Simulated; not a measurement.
# Ba2MnTeO6, PBE +U: a self-consistent calculation at fixed positions

Program: an electronic-structure code (development build), plane waves with its own PAW datasets. The cell matches entry 4003662 of the Crystallography Open Database, at 1.048 times its volume per atom.

## Input

Lengths are in Å, energies in eV and positions fractional. Keys for the starting density, mixing and convergence are left out.

```yaml
crystal:
  lattice:
    - [0.0, 4.16944526, 4.16944526]
    - [4.16944526, 0.0, 4.16944526]
    - [4.16944526, 4.16944526, 0.0]
  atoms:
    - { symbol: Ba, position: [0.25, 0.25, 0.25] }
    - { symbol: Ba, position: [0.75, 0.75, 0.75] }
    - { symbol: Mn, position: [0.0, 0.0, 0.0] }
    - { symbol: Te, position: [0.5, 0.5, 0.5] }
    - { symbol: O, position: [0.73535, 0.26465, 0.26465] }
    - { symbol: O, position: [0.26465, 0.73535, 0.26465] }
    - { symbol: O, position: [0.26465, 0.73535, 0.73535] }
    - { symbol: O, position: [0.73535, 0.26465, 0.73535] }
    - { symbol: O, position: [0.26465, 0.26465, 0.73535] }
    - { symbol: O, position: [0.73535, 0.73535, 0.26465] }
kpoints:
  mp_grid: { grid: [4, 4, 4], shift: [0.0, 0.0, 0.0] }
magnetization:
  spin_polarized: true
scf:
  occupations: { method: tetrahedron }
hamiltonian:
  pseudopotentials: { kind: paw }
  xc: pbe
  hubbard:
    projectors: all-electron-ortho-atomic
    sites: [{ species: Mn, l: d, u_eff: 4.82 }]
basis:
  ecutwfc: 420
```

## Result

- Free energy: -26186.6082 eV per cell, -2618.6608 eV per atom (its zero depends on the PAW datasets)
- Valence electrons: 87
- k-points at the start of the run: 8
- Spin: collinear
- Total spin moment of the cell: about 5.0 μB

Electrons near each atom are the smooth valence density's integral over a sphere (radii in Å: Ba 1.40, Mn 1.40, Te 1.40, O 0.95). The spheres may overlap, only waves up to 11 Å⁻¹ are summed, and the values aren't ionic charges. The spin moments are the program's own, from other spheres that don't overlap.

| Atom | Electrons | Spin moment, μB |
|---|---|---|
| Ba 1 | 7.37 | 0.00 |
| Ba 2 | 7.37 | 0.00 |
| Mn 3 | 13.96 | 4.28 |
| Te 4 | 15.07 | 0.02 |
| O 5 | 5.71 | 0.02 |
| O 6 | 5.71 | 0.02 |
| O 7 | 5.71 | 0.02 |
| O 8 | 5.71 | 0.02 |
| O 9 | 5.71 | 0.02 |
| O 10 | 5.71 | 0.02 |

Eigenvalues of the Hubbard occupation matrices (spin up; spin down):

- Mn 3 3d: 0.98 0.98 1.00 1.00 1.00; 0.03 0.03 0.03 0.07 0.07

Long-wave Fourier components of the smooth valence density, as its integral over the cell times exp(-iG·r), in electrons:

| h k l | d, Å | Re | Im |
|---|---|---|---|
| 0 1 0 | 4.814 | -2.76 | 0.00 |
| 1 0 0 | 4.814 | -2.76 | 0.00 |
| 1 1 1 | 4.814 | -2.76 | 0.00 |
| 0 0 1 | 4.814 | -2.76 | 0.00 |
| 0 1 1 | 4.169 | 23.1 | 0.00 |
| 1 0 1 | 4.169 | 23.1 | 0.00 |
| 1 1 0 | 4.169 | 23.1 | 0.00 |
| 1 2 1 | 2.948 | 17.1 | 0.00 |
| 1 -1 0 | 2.948 | 17.1 | 0.00 |
| 2 1 1 | 2.948 | 17.1 | 0.00 |
| 0 1 -1 | 2.948 | 17.1 | 0.00 |
| 1 0 -1 | 2.948 | 17.1 | 0.00 |
| 1 1 2 | 2.948 | 17.1 | 0.00 |
| 0 2 1 | 2.514 | 2.11 | 0.00 |

This state isn't known to be the ground state.
